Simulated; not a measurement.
# Ir4Mn12N4, r2SCAN: a self-consistent calculation at fixed positions

Program: an electronic-structure code (development build), plane waves with its own PAW datasets. The cell is strained, with displaced atoms. It was generated, and needn't be a real material.

## Input

Lengths are in Å, energies in eV and positions fractional. Keys for the starting density, mixing and convergence are left out.

```yaml
crystal:
  lattice:
    - [3.871784, 0.006263, -3.908486]
    - [-0.069804, 7.845488, -0.08233]
    - [3.884404, -0.076067, 3.921106]
  atoms:
    - { symbol: Ir, position: [0.987831, 0.005049, 0.003733] }
    - { symbol: Ir, position: [0.009512, 0.496547, 0.002597] }
    - { symbol: Ir, position: [0.497314, 0.003071, 0.51141] }
    - { symbol: Ir, position: [0.512192, 0.500113, 0.490466] }
    - { symbol: Mn, position: [0.247923, 0.255506, 0.743177] }
    - { symbol: Mn, position: [0.236776, 0.737766, 0.743803] }
    - { symbol: Mn, position: [0.753591, 0.24699, 0.247125] }
    - { symbol: Mn, position: [0.730513, 0.751545, 0.233219] }
    - { symbol: Mn, position: [0.005163, 0.997525, 0.506162] }
    - { symbol: Mn, position: [0.004172, 0.490017, 0.498444] }
    - { symbol: Mn, position: [0.513549, 0.010402, 0.008933] }
    - { symbol: Mn, position: [0.504068, 0.497324, 0.991585] }
    - { symbol: Mn, position: [0.263402, 0.244798, 0.259889] }
    - { symbol: Mn, position: [0.26036, 0.754286, 0.246628] }
    - { symbol: Mn, position: [0.755458, 0.25348, 0.760283] }
    - { symbol: Mn, position: [0.748143, 0.754565, 0.754717] }
    - { symbol: "N", position: [0.991636, 0.245336, 0.493738] }
    - { symbol: "N", position: [0.983748, 0.764673, 0.500447] }
    - { symbol: "N", position: [0.48825, 0.242229, 0.991236] }
    - { symbol: "N", position: [0.480221, 0.74494, 0.995427] }
kpoints:
  mp_grid: { grid: [3, 3, 3], shift: [0.5, 0.5, 0.5] }
magnetization:
  spin_polarized: false
scf:
  occupations: { method: fermi_dirac, width: 0.0218 }
  lower_state_search: "off"
hamiltonian:
  pseudopotentials: { kind: paw }
  xc: r2scan
basis:
  ecutwfc: 500
```

## Result

- Free energy: -96176.1797 eV per cell, -4808.8090 eV per atom (its zero depends on the PAW datasets)
- Energy extrapolated to zero smearing: -96176.1579 eV per cell
- Valence electrons: 268
- k-points at the start of the run: 14
- Spin: not polarised

Electrons near each atom are the smooth valence density's integral over a sphere (radii in Å: Ir 1.40, Mn 1.40, N 1.02). The spheres may overlap, only waves up to 11 Å⁻¹ are summed, and the values aren't ionic charges.

| Atom | Electrons |
|---|---|
| Ir 1 | 15.91 |
| Ir 2 | 15.89 |
| Ir 3 | 15.90 |
| Ir 4 | 15.89 |
| Mn 5 | 15.09 |
| Mn 6 | 15.02 |
| Mn 7 | 15.09 |
| Mn 8 | 15.01 |
| Mn 9 | 15.18 |
| Mn 10 | 14.85 |
| Mn 11 | 15.10 |
| Mn 12 | 14.96 |
| Mn 13 | 15.00 |
| Mn 14 | 14.99 |
| Mn 15 | 15.01 |
| Mn 16 | 14.97 |
| N 17 | 5.20 |
| N 18 | 5.13 |
| N 19 | 5.23 |
| N 20 | 5.21 |

Long-wave Fourier components of the smooth valence density, as its integral over the cell times exp(-iG·r), in electrons:

| h k l | d, Å | Re | Im |
|---|---|---|---|
| 0 1 0 | 7.843 | 0.41 | -2.99 |
| 0 0 1 | 5.518 | 1.28 | 0.19 |
| 1 0 0 | 5.501 | -1.70 | 1.61 |
| 0 1 -1 | 4.572 | -0.28 | 2.42 |
| 1 1 0 | 4.508 | 0.40 | 1.06 |
| 1 -1 0 | 4.500 | 0.18 | 3.70 |
| 0 1 1 | 4.456 | -0.56 | -0.66 |
| 0 2 0 | 3.922 | -13.8 | -0.32 |
| 1 0 -1 | 3.914 | -14.1 | 0.51 |
| 1 0 1 | 3.878 | -13.9 | 7.87 |
| 1 1 -1 | 3.532 | 4.02 | 3.85 |
| 1 -1 1 | 3.501 | -0.95 | 3.35 |
| 1 -1 -1 | 3.473 | -1.68 | 2.44 |
| 1 1 1 | 3.452 | -3.16 | 3.57 |

This state isn't known to be the ground state.
